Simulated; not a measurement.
# Tb2Cd4, r2SCAN: a self-consistent calculation at fixed positions

Program: an electronic-structure code (development build), plane waves with its own PAW datasets. The cell is a known structure type with other elements put in, at an estimated volume. It was generated, and needn't be a real material.

## Input

Lengths are in Å, energies in eV and positions fractional. Keys for the starting density, mixing and convergence are left out.

```yaml
crystal:
  lattice:
    - [-2.435404, 3.898062, 4.177651]
    - [4.870808, 0.0, 0.0]
    - [2.435404, 3.898062, -4.177651]
  atoms:
    - { symbol: Tb, position: [0.3, 0.05, 0.2] }
    - { symbol: Tb, position: [0.7, 0.95, 0.8] }
    - { symbol: Cd, position: [0.89, 0.34, 0.21] }
    - { symbol: Cd, position: [0.29, 0.34, 0.61] }
    - { symbol: Cd, position: [0.11, 0.66, 0.79] }
    - { symbol: Cd, position: [0.71, 0.66, 0.39] }
kpoints:
  mp_grid: { grid: [3, 4, 3], shift: [0.0, 0.5, 0.0] }
magnetization:
  spin_polarized: false
scf:
  occupations: { method: fermi_dirac }
  lower_state_search: standard
hamiltonian:
  pseudopotentials: { kind: paw }
  xc: r2scan
basis:
  ecutwfc: 500
```

## Result

- Free energy: -52977.6351 eV per cell, -8829.6059 eV per atom (its zero depends on the PAW datasets)
- Energy extrapolated to zero smearing: -52977.4319 eV per cell
- Valence electrons: 118
- k-points at the start of the run: 12
- Spin: not polarised

Electrons near each atom are the smooth valence density's integral over a sphere (radii in Å: Tb 1.40, Cd 1.40). The spheres may overlap, only waves up to 11 Å⁻¹ are summed, and the values aren't ionic charges.

| Atom | Electrons |
|---|---|
| Tb 1 | 16.68 |
| Tb 2 | 16.68 |
| Cd 3 | 18.83 |
| Cd 4 | 18.83 |
| Cd 5 | 18.83 |
| Cd 6 | 18.83 |

Long-wave Fourier components of the smooth valence density, as the integral over the cell of the density times exp(-iG·r), in electrons:

| h k l | d, Å | Re | Im |
|---|---|---|---|
| 0 0 1 | 5.700 | -8.60 | 0.00 |
| 1 0 0 | 5.700 | 8.60 | 0.00 |
| 0 1 0 | 4.208 | -7.54 | 0.00 |
| 1 -1 -1 | 4.208 | -7.54 | 0.00 |
| 1 0 -1 | 4.178 | -4.42 | 0.00 |
| 1 0 1 | 3.898 | 23.3 | 0.00 |
| 0 1 -1 | 2.937 | 28.2 | 0.00 |
| 1 1 0 | 2.937 | -28.2 | 0.00 |
| 1 -1 -2 | 2.937 | 28.2 | 0.00 |
| 2 -1 -1 | 2.937 | -28.2 | 0.00 |
| 0 1 2 | 2.860 | -43.7 | 0.00 |
| 1 1 1 | 2.860 | -43.8 | 0.00 |
| 1 -1 1 | 2.860 | -43.8 | 0.00 |
| 2 -1 0 | 2.860 | -43.7 | 0.00 |

This state isn't known to be the ground state. Spin polarisation was switched off, and a magnetic state may lie much lower.
